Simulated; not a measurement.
# TaCuN2, a composed functional: a self-consistent calculation at fixed positions

Program: an electronic-structure code (development build), plane waves with its own PAW datasets. The cell is strained, with displaced atoms. It was generated, and needn't be a real material.

## Input

Lengths are in Å, energies in eV and positions fractional. Keys for the starting density, mixing and convergence are left out.

```yaml
crystal:
  lattice:
    - [3.09751, -0.004772, -0.009256]
    - [-1.552887, 2.614587, 0.127335]
    - [-0.014402, -1.478839, 5.510547]
  atoms:
    - { symbol: Ta, position: [0.505833, 0.998274, 0.508699], spin: 0.0 }
    - { symbol: Cu, position: [0.960523, 0.96801, 0.990798], spin: 1.0 }
    - { symbol: "N", position: [0.076582, 0.252912, 0.333494], spin: 0.0 }
    - { symbol: "N", position: [0.857941, 0.735663, 0.621033], spin: 0.0 }
kpoints:
  mp_grid: { grid: [4, 4, 2], shift: [0, 0, 0] }
magnetization:
  spin_polarized: true
scf:
  occupations: { method: methfessel_paxton, width: 0.0412 }
hamiltonian:
  pseudopotentials: { kind: paw }
  xc: { exchange: pbesol, correlation: pbesol, exx: { coeff: 0.42 } }
basis:
  ecutwfc: 420
```

## Result

The hybrid ran on the mesh above. Its free energy and density were then corrected to a 7×7×3 mesh, by adding the change that a PBEsol run showed between the two meshes.

- Free energy: -17229.7608 eV per cell, -4307.4402 eV per atom (its zero depends on the PAW datasets)
- Valence electrons: 42
- k-points at the start of the run: 20
- Spin: collinear, with every site's spin moment under 0.01 μB

Electrons near each atom are the smooth valence density's integral over a sphere (radii in Å: Ta 1.40, Cu 1.40, N 1.02). The spheres may overlap, only waves up to 11 Å⁻¹ are summed, and the values aren't ionic charges.

| Atom | Electrons |
|---|---|
| Ta 1 | 12.78 |
| Cu 2 | 18.62 |
| N 3 | 5.29 |
| N 4 | 5.57 |

Long-wave Fourier components of the smooth valence density, as its integral over the cell times exp(-iG·r), in electrons:

| h k l | d, Å | Re | Im |
|---|---|---|---|
| 0 0 1 | 5.574 | 1.53 | 0.68 |
| 0 0 2 | 2.787 | 18.5 | 0.51 |
| 1 -1 0 | 2.654 | 12.0 | 1.56 |
| 1 0 0 | 2.644 | 12.6 | 4.61 |
| 0 1 0 | 2.555 | 18.1 | 2.77 |
| 0 1 -1 | 2.537 | 13.1 | 1.02 |
| 1 0 -1 | 2.503 | 18.3 | 2.56 |
| 1 -1 1 | 2.501 | 19.8 | 1.42 |
| 1 -1 -1 | 2.303 | 11.9 | -0.30 |
| 1 0 1 | 2.288 | 11.6 | 1.65 |
| 0 1 1 | 2.155 | 4.13 | 2.63 |
| 0 1 -2 | 2.123 | 11.4 | 2.58 |
| 1 0 -2 | 2.039 | 4.43 | 1.54 |
| 1 -1 2 | 2.033 | 4.23 | 0.66 |

This state isn't known to be the ground state.
